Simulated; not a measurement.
# Si2Zr2F2, HSE06: a self-consistent calculation at fixed positions

Program: an electronic-structure code (development build), plane waves with its own PAW datasets. The cell is a known structure type with other elements put in, at an estimated volume. It was generated, and needn't be a real material.

## Input

Lengths are in Å, energies in eV and positions fractional. Keys for the starting density, mixing and convergence are left out.

```yaml
crystal:
  lattice:
    - [3.218751, 0.0, 0.0]
    - [0.0, 3.218751, 0.0]
    - [0.0, 0.0, 8.281396]
  atoms:
    - { symbol: Si, position: [0.0, 0.0, 0.0] }
    - { symbol: Si, position: [0.5, 0.5, 0.0] }
    - { symbol: Zr, position: [0.0, 0.5, 0.225] }
    - { symbol: Zr, position: [0.5, 0.0, 0.775] }
    - { symbol: F, position: [0.0, 0.5, 0.636] }
    - { symbol: F, position: [0.5, 0.0, 0.364] }
kpoints:
  mp_grid: { grid: [4, 4, 1], shift: [0, 0, 0] }
magnetization:
  spin_polarized: false
scf:
  occupations: { method: fermi_dirac, width: 0.0152 }
hamiltonian:
  pseudopotentials: { kind: paw }
  xc: hse06
basis:
  ecutwfc: 420
```

## Result

The hybrid ran on the mesh above. Its free energy and density were then corrected to a 6×6×2 mesh, by adding the change that a PBE run showed between the two meshes.

- Free energy: -11261.8690 eV per cell, -1876.9782 eV per atom (its zero depends on the PAW datasets)
- Valence electrons: 46
- k-points at the start of the run: 6
- Spin: not polarised

Electrons near each atom are the smooth valence density's integral over a sphere (radii in Å: Si 1.40, Zr 1.40, F 0.96). The spheres may overlap, only waves up to 11 Å⁻¹ are summed, and the values aren't ionic charges.

| Atom | Electrons |
|---|---|
| Si 1 | 4.76 |
| Si 2 | 4.76 |
| Zr 3 | 10.41 |
| Zr 4 | 10.41 |
| F 5 | 6.70 |
| F 6 | 6.70 |

Long-wave Fourier components of the smooth valence density, as its integral over the cell times exp(-iG·r), in electrons:

| h k l | d, Å | Re | Im |
|---|---|---|---|
| 0 0 1 | 8.281 | 1.45 | 0.00 |
| 0 0 2 | 4.141 | -12.5 | 0.00 |
| 0 1 1 | 3.000 | 0.00 | 3.50 |
| 0 1 -1 | 3.000 | 0.00 | -3.50 |
| 1 0 1 | 3.000 | 0.00 | -3.50 |
| 1 0 -1 | 3.000 | 0.00 | 3.50 |
| 0 0 3 | 2.760 | 5.08 | 0.00 |
| 0 1 2 | 2.541 | 0.00 | 13.0 |
| 0 1 -2 | 2.541 | 0.00 | -13.0 |
| 1 0 2 | 2.541 | 0.00 | -13.0 |
| 1 0 -2 | 2.541 | 0.00 | 13.0 |
| 1 1 0 | 2.276 | -16.3 | 0.00 |
| 1 -1 0 | 2.276 | -16.3 | 0.00 |
| 1 1 1 | 2.195 | 5.18 | 0.00 |

This state isn't known to be the ground state.
